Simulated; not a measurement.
# ZrIn3Pt, r2SCAN: a self-consistent calculation at fixed positions

Program: an electronic-structure code (development build), plane waves with its own PAW datasets. The cell is a known structure type with other elements put in, then strained and with its atoms displaced. It was generated, and needn't be a real material.

## Input

Lengths are in Å, energies in eV and positions fractional. Keys for the starting density, mixing and convergence are left out.

```yaml
crystal:
  lattice:
    - [-0.102158, 4.482602, -0.151612]
    - [4.552357, -0.102158, 0.062959]
    - [2.140325, 2.39437, -5.977016]
  atoms:
    - { symbol: Zr, position: [0.027218, 0.01916, 0.043306] }
    - { symbol: In, position: [0.544635, 0.557103, 0.819042] }
    - { symbol: In, position: [0.380568, 0.314621, 0.254456] }
    - { symbol: In, position: [0.82855, 0.246887, 0.489433] }
    - { symbol: Pt, position: [0.202357, 0.750891, 0.522411] }
kpoints:
  mp_grid: { grid: [5, 4, 3], shift: [0.5, 0.0, 0.5] }
magnetization:
  spin_polarized: false
scf:
  occupations: { method: fermi_dirac, width: 0.0896 }
  lower_state_search: "off"
hamiltonian:
  pseudopotentials: { kind: paw }
  xc: r2scan
basis:
  ecutwfc: 500
```

## Result

- Free energy: -33566.0232 eV per cell, -6713.2046 eV per atom (its zero depends on the PAW datasets)
- Energy extrapolated to zero smearing: -33565.9995 eV per cell
- Valence electrons: 69
- k-points at the start of the run: 31
- Spin: not polarised

Electrons near each atom are the smooth valence density's integral over a sphere (radii in Å: Zr 1.40, In 1.40, Pt 1.40). The spheres may overlap, only waves up to 11 Å⁻¹ are summed, and the values aren't ionic charges.

| Atom | Electrons |
|---|---|
| Zr 1 | 9.72 |
| In 2 | 11.60 |
| In 3 | 11.88 |
| In 4 | 11.63 |
| Pt 5 | 16.94 |

Long-wave Fourier components of the smooth valence density, as its integral over the cell times exp(-iG·r), in electrons:

| h k l | d, Å | Re | Im |
|---|---|---|---|
| 0 0 1 | 5.921 | -13.0 | -2.13 |
| 0 1 0 | 4.283 | -4.65 | -2.17 |
| 1 0 1 | 4.279 | -11.7 | 1.47 |
| 0 1 1 | 4.209 | -11.1 | -10.0 |
| 1 0 0 | 4.093 | 0.13 | -9.98 |
| 1 -1 0 | 3.261 | 3.61 | -2.51 |
| 1 1 1 | 3.121 | 0.91 | 4.27 |
| 1 0 2 | 3.063 | 16.5 | -9.96 |
| 0 1 -1 | 3.020 | 14.1 | 2.32 |
| 0 0 2 | 2.961 | 10.3 | 1.17 |
| 0 1 2 | 2.944 | 14.3 | -0.96 |
| 1 -1 1 | 2.941 | 22.1 | -2.98 |
| 1 0 -1 | 2.865 | 1.01 | 5.82 |
| 1 1 2 | 2.795 | 21.8 | -5.91 |

This state isn't known to be the ground state.
